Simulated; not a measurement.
# Nd2Rh4, r2SCAN: a self-consistent calculation at fixed positions

Program: an electronic-structure code (development build), plane waves with its own PAW datasets. The cell is strained, with displaced atoms. It was generated, and needn't be a real material.

## Input

Lengths are in Å, energies in eV and positions fractional. Keys for the starting density, mixing and convergence are left out.

```yaml
crystal:
  lattice:
    - [0.058099, 3.486746, 3.80354]
    - [3.780248, -0.05826, 3.919899]
    - [3.743789, 3.566645, -0.021801]
  atoms:
    - { symbol: Nd, position: [0.001331, 0.994257, 0.005822] }
    - { symbol: Nd, position: [0.254002, 0.25631, 0.24906] }
    - { symbol: Rh, position: [0.625003, 0.621027, 0.62786] }
    - { symbol: Rh, position: [0.126165, 0.627952, 0.624724] }
    - { symbol: Rh, position: [0.609294, 0.635944, 0.128874] }
    - { symbol: Rh, position: [0.622471, 0.118622, 0.629686] }
kpoints:
  mp_grid: { grid: [4, 4, 4], shift: [0.0, 0.0, 0.0] }
magnetization:
  spin_polarized: false
scf:
  occupations: { method: gaussian, width: 0.2971 }
  lower_state_search: standard
hamiltonian:
  pseudopotentials: { kind: paw }
  xc: r2scan
basis:
  ecutwfc: 500
```

## Result

- Free energy: -40350.3964 eV per cell, -6725.0661 eV per atom (its zero depends on the PAW datasets)
- Energy extrapolated to zero smearing: -40349.9702 eV per cell
- Valence electrons: 96
- k-points at the start of the run: 36
- Spin: not polarised

Electrons near each atom are the smooth valence density's integral over a sphere (radii in Å: Nd 1.40, Rh 1.40). The spheres may overlap, only waves up to 11 Å⁻¹ are summed, and the values aren't ionic charges.

| Atom | Electrons |
|---|---|
| Nd 1 | 11.72 |
| Nd 2 | 11.71 |
| Rh 3 | 16.54 |
| Rh 4 | 16.57 |
| Rh 5 | 16.54 |
| Rh 6 | 16.51 |

Long-wave Fourier components of the smooth valence density, as the integral over the cell of the density times exp(-iG·r), in electrons:

| h k l | d, Å | Re | Im |
|---|---|---|---|
| 0 1 0 | 4.366 | -9.12 | 11.1 |
| 0 0 1 | 4.316 | -9.46 | 9.58 |
| 1 1 1 | 4.277 | -9.14 | -9.81 |
| 1 0 0 | 4.192 | -11.0 | 8.40 |
| 1 1 0 | 3.870 | 0.33 | 0.78 |
| 0 1 1 | 3.732 | 0.92 | 0.23 |
| 1 0 1 | 3.554 | -1.23 | -0.24 |
| 1 2 1 | 2.720 | 11.2 | -2.42 |
| 0 1 -1 | 2.668 | 10.9 | 0.13 |
| 1 0 -1 | 2.653 | 10.9 | -0.52 |
| 1 1 2 | 2.582 | 10.3 | -0.48 |
| 2 1 1 | 2.570 | 10.2 | 1.06 |
| 1 -1 0 | 2.565 | 10.1 | 1.27 |
| 1 2 0 | 2.347 | 15.8 | 17.4 |

This state isn't known to be the ground state. Spin polarisation was switched off, and a magnetic state may lie much lower.
